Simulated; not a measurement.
# Al2K2O4, PBE: a self-consistent calculation at fixed positions

Program: an electronic-structure code (development build), plane waves with its own PAW datasets. The cell is strained, with displaced atoms. It was generated, and needn't be a real material.

## Input

Lengths are in Å, energies in eV and positions fractional. Keys for the starting density, mixing and convergence are left out.

```yaml
crystal:
  lattice:
    - [0.072955, 3.851871, 3.868489]
    - [3.859964, 0.01405, 3.927394]
    - [3.954472, 4.005283, -0.080458]
  atoms:
    - { symbol: Al, position: [0.137657, 0.118967, 0.128112] }
    - { symbol: Al, position: [0.880827, 0.855857, 0.868828] }
    - { symbol: K, position: [0.383396, 0.387527, 0.357728] }
    - { symbol: K, position: [0.630144, 0.632846, 0.617432] }
    - { symbol: O, position: [0.015434, 0.975476, 0.000541] }
    - { symbol: O, position: [0.511025, 0.000359, 0.00454] }
    - { symbol: O, position: [0.998812, 0.026308, 0.471651] }
    - { symbol: O, position: [0.022594, 0.474694, 0.018599] }
kpoints:
  mp_grid: { grid: [4, 4, 4], shift: [0.5, 0.0, 0.5] }
magnetization:
  spin_polarized: false
scf:
  occupations: { method: fermi_dirac }
  lower_state_search: "off"
hamiltonian:
  pseudopotentials: { kind: paw }
  xc: pbe
basis:
  ecutwfc: 420
```

## Result

- Free energy: -6428.9393 eV per cell, -803.6174 eV per atom (its zero depends on the PAW datasets)
- Energy extrapolated to zero smearing: -6428.9393 eV per cell
- Valence electrons: 48
- k-points at the start of the run: 32
- Spin: not polarised

Electrons near each atom are the smooth valence density's integral over a sphere (radii in Å: Al 1.40, K 1.40, O 0.95). The spheres may overlap, only waves up to 11 Å⁻¹ are summed, and the values aren't ionic charges.

| Atom | Electrons |
|---|---|
| Al 1 | 6.16 |
| Al 2 | 4.86 |
| K 3 | 7.82 |
| K 4 | 7.82 |
| O 5 | 5.81 |
| O 6 | 5.93 |
| O 7 | 5.85 |
| O 8 | 5.91 |

Long-wave Fourier components of the smooth valence density, as the integral over the cell of the density times exp(-iG·r), in electrons:

| h k l | d, Å | Re | Im |
|---|---|---|---|
| 0 0 1 | 4.641 | 3.94 | -2.55 |
| 1 1 1 | 4.517 | -3.57 | 0.96 |
| 0 1 0 | 4.492 | 3.30 | -0.22 |
| 1 0 0 | 4.404 | 3.32 | -0.60 |
| 1 1 0 | 3.936 | 0.12 | -0.29 |
| 1 0 1 | 3.917 | -0.41 | -2.38 |
| 0 1 1 | 3.868 | -0.34 | 0.34 |
| 0 1 -1 | 2.827 | 10.4 | -0.19 |
| 1 1 2 | 2.813 | -10.1 | 2.15 |
| 1 0 -1 | 2.765 | 9.81 | -0.72 |
| 1 2 1 | 2.753 | -9.84 | 3.04 |
| 2 1 1 | 2.729 | -9.62 | 0.66 |
| 1 -1 0 | 2.695 | 9.48 | 1.38 |
| 1 0 2 | 2.413 | 12.9 | 0.76 |

This state isn't known to be the ground state.
